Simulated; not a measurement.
# PuB2, a composed functional: a self-consistent calculation at fixed positions

Program: an electronic-structure code (development build), plane waves with its own PAW datasets. The cell matches entry 2310089 of the Crystallography Open Database, at 1.020 times its volume per atom.

## Input

Lengths are in Å, energies in eV and positions fractional. Keys for the starting density, mixing and convergence are left out.

```yaml
crystal:
  lattice:
    - [3.20147027, 0.0, 0.0]
    - [-1.60073513, 2.77255379, 0.0]
    - [0.0, 0.0, 3.92633146]
  atoms:
    - { symbol: Pu, position: [0.0, 0.0, 0.0] }
    - { symbol: B, position: [0.3333, 0.6667, 0.5] }
    - { symbol: B, position: [0.6666, 0.3333, 0.5] }
kpoints:
  mp_grid: { grid: [4, 4, 3], shift: [0, 0, 0] }
magnetization:
  spin_polarized: false
scf:
  occupations: { method: fermi_dirac, width: 0.0177 }
hamiltonian:
  pseudopotentials: { kind: paw }
  xc:
    exchange: pbe
    correlation: pbe
    exx: [{ coeff: 0.387, omega: 0.869 }, { coeff: 0.102 }]
basis:
  ecutwfc: 420
```

## Result

The hybrid ran on the mesh above. Its free energy and density were then corrected to a 6×6×5 mesh, by adding the change that a PBE run showed between the two meshes.

- Free energy: -15377.9439 eV per cell, -5125.9813 eV per atom (its zero depends on the PAW datasets)
- Valence electrons: 22
- Spin: not polarised

Electrons near each atom are the smooth valence density's integral over a sphere (radii in Å: Pu 1.40, B 1.15). The spheres may overlap, only waves up to 11 Å⁻¹ are summed, and the values aren't ionic charges.

| Atom | Electrons |
|---|---|
| Pu 1 | 13.41 |
| B 2 | 3.14 |
| B 3 | 3.14 |

Long-wave Fourier components of the smooth valence density, as the integral over the cell of the density times exp(-iG·r), in electrons:

| h k l | d, Å | Re | Im |
|---|---|---|---|
| 0 0 1 | 3.926 | 6.02 | 0.00 |
| 1 0 0 | 2.773 | 5.20 | 0.00 |
| 1 -1 0 | 2.773 | 5.20 | 0.00 |
| 0 1 0 | 2.773 | 5.19 | 0.00 |
| 1 0 1 | 2.265 | 5.25 | 0.00 |
| 1 0 -1 | 2.265 | 5.25 | 0.00 |
| 1 -1 1 | 2.265 | 5.24 | 0.00 |
| 1 -1 -1 | 2.265 | 5.23 | 0.00 |
| 0 1 1 | 2.265 | 5.20 | 0.00 |
| 0 1 -1 | 2.265 | 5.25 | 0.00 |
| 0 0 2 | 1.963 | 4.02 | 0.00 |
| 1 0 2 | 1.602 | 1.47 | 0.00 |
| 1 0 -2 | 1.602 | 1.43 | 0.00 |
| 1 -1 2 | 1.602 | 1.40 | 0.00 |

A later search on this cell and these settings reached a state 116 meV per atom lower, so the state above isn't the ground state.
